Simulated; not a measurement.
# Lu7Te2Ni2, r2SCAN: a self-consistent calculation at fixed positions

Program: an electronic-structure code (development build), plane waves with its own PAW datasets. The cell is a known structure type with other elements put in, at an estimated volume. It was generated, and needn't be a real material.

## Input

Lengths are in Å, energies in eV and positions fractional. Keys for the starting density, mixing and convergence are left out.

```yaml
crystal:
  lattice:
    - [-1.902387, 7.439884, 4.627667]
    - [3.804773, 0.0, 0.0]
    - [1.902387, 7.439884, -4.627667]
  atoms:
    - { symbol: Lu, position: [0.0008, 0.0008, 0.9992] }
    - { symbol: Te, position: [0.2673, 0.7673, 0.7327] }
    - { symbol: Lu, position: [0.9094, 0.2657, 0.378] }
    - { symbol: Lu, position: [0.622, 0.2657, 0.0906] }
    - { symbol: Ni, position: [0.696, 0.9325, 0.831] }
    - { symbol: Ni, position: [0.169, 0.9325, 0.304] }
    - { symbol: Lu, position: [0.3102, 0.6267, 0.0568] }
    - { symbol: Lu, position: [0.9432, 0.6267, 0.6898] }
    - { symbol: Lu, position: [0.2868, 0.4172, 0.4524] }
    - { symbol: Lu, position: [0.5476, 0.4172, 0.7132] }
    - { symbol: Te, position: [0.6611, 0.6611, 0.3389] }
kpoints:
  mp_grid: { grid: [3, 5, 3], shift: [0.5, 0.5, 0.5] }
magnetization:
  spin_polarized: false
scf:
  occupations: { method: fermi_dirac }
  lower_state_search: "off"
hamiltonian:
  pseudopotentials: { kind: paw }
  xc: r2scan
basis:
  ecutwfc: 500
```

## Result

- Free energy: -128894.0191 eV per cell, -11717.6381 eV per atom (its zero depends on the PAW datasets)
- Energy extrapolated to zero smearing: -128893.8932 eV per cell
- Valence electrons: 243
- k-points at the start of the run: 16
- Spin: not polarised

Electrons near each atom are the smooth valence density's integral over a sphere (radii in Å: Lu 1.40, Te 1.40, Ni 1.38). The spheres may overlap, only waves up to 11 Å⁻¹ are summed, and the values aren't ionic charges.

| Atom | Electrons |
|---|---|
| Lu 1 | 22.77 |
| Te 2 | 14.37 |
| Lu 3 | 22.84 |
| Lu 4 | 22.84 |
| Ni 5 | 17.68 |
| Ni 6 | 17.68 |
| Lu 7 | 22.91 |
| Lu 8 | 22.91 |
| Lu 9 | 22.91 |
| Lu 10 | 22.91 |
| Te 11 | 14.40 |

Long-wave Fourier components of the smooth valence density, as its integral over the cell times exp(-iG·r), in electrons:

| h k l | d, Å | Re | Im |
|---|---|---|---|
| 0 0 1 | 7.859 | 5.18 | 1.64 |
| 1 0 0 | 7.859 | 5.18 | -1.64 |
| 1 0 1 | 7.440 | -26.9 | 0.00 |
| 1 0 -1 | 4.628 | 3.66 | 17.7 |
| 1 0 2 | 4.372 | 2.10 | -1.54 |
| 2 0 1 | 4.372 | 2.10 | 1.54 |
| 0 0 2 | 3.929 | -8.26 | 8.33 |
| 2 0 0 | 3.929 | -8.26 | -8.33 |
| 2 0 2 | 3.720 | -6.41 | 0.00 |
| 0 1 1 | 3.686 | 8.49 | 0.00 |
| 1 -1 0 | 3.686 | 8.49 | 0.00 |
| 1 -1 -1 | 3.519 | -21.3 | 2.53 |
| 0 1 0 | 3.519 | -21.3 | 2.53 |
| 0 1 2 | 3.181 | 7.73 | 0.88 |

This state isn't known to be the ground state.
